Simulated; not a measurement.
# Na2Ge2Au2, PBE: a self-consistent calculation at fixed positions

Program: an electronic-structure code (development build), plane waves with its own PAW datasets. The cell matches entry 1510167 of the Crystallography Open Database, at 1.016 times its volume per atom.

## Input

Lengths are in Å, energies in eV and positions fractional. Keys for the starting density, mixing and convergence are left out.

```yaml
crystal:
  lattice:
    - [-2.222472, 3.637777, 3.785037]
    - [4.444943, 0.0, 0.0]
    - [2.222472, 3.637777, -3.785037]
  atoms:
    - { symbol: Na, position: [0.5913, 0.5913, 0.4087] }
    - { symbol: Na, position: [0.2201, 0.7201, 0.7799] }
    - { symbol: Ge, position: [0.64643, 0.32323, 0.99997] }
    - { symbol: Ge, position: [3.0e-05, 0.32323, 0.35357] }
    - { symbol: Au, position: [0.2028, 0.0, 0.2028] }
    - { symbol: Au, position: [0.7972, 0.0, 0.7972] }
kpoints:
  mp_grid: { grid: [4, 5, 4], shift: [0.5, 0.0, 0.5] }
magnetization:
  spin_polarized: false
scf:
  occupations: { method: fermi_dirac }
  lower_state_search: "off"
hamiltonian:
  pseudopotentials: { kind: paw }
  xc: pbe
basis:
  ecutwfc: 420
```

## Result

- Free energy: -37863.3513 eV per cell, -6310.5586 eV per atom (its zero depends on the PAW datasets)
- Energy extrapolated to zero smearing: -37863.3228 eV per cell
- Valence electrons: 84
- k-points at the start of the run: 26
- Spin: not polarised

Electrons near each atom are the smooth valence density's integral over a sphere (radii in Å: Na 1.40, Ge 1.40, Au 1.40). The spheres may overlap, only waves up to 11 Å⁻¹ are summed, and the values aren't ionic charges.

| Atom | Electrons |
|---|---|
| Na 1 | 8.33 |
| Na 2 | 8.33 |
| Ge 3 | 12.94 |
| Ge 4 | 12.94 |
| Au 5 | 17.91 |
| Au 6 | 17.91 |

Long-wave Fourier components of the smooth valence density, as its integral over the cell times exp(-iG·r), in electrons:

| h k l | d, Å | Re | Im |
|---|---|---|---|
| 0 0 1 | 5.246 | 9.01 | -6.18 |
| 1 0 0 | 5.246 | 9.01 | 6.18 |
| 0 1 0 | 3.833 | 10.8 | -8.46 |
| 1 -1 -1 | 3.833 | 10.8 | -8.46 |
| 0 1 1 | 3.793 | -1.56 | 0.00 |
| 1 -1 0 | 3.793 | -1.56 | 0.00 |
| 1 0 -1 | 3.785 | 10.9 | 7.99 |
| 1 0 1 | 3.638 | -21.2 | 0.00 |
| 0 1 -1 | 2.679 | 19.4 | -9.81 |
| 1 1 0 | 2.679 | 19.4 | -9.81 |
| 2 -1 -1 | 2.679 | 19.4 | -9.81 |
| 1 -1 -2 | 2.679 | 19.4 | -9.81 |
| 1 1 1 | 2.639 | -18.7 | 19.2 |
| 1 -1 1 | 2.639 | -18.7 | -19.2 |

This state isn't known to be the ground state.
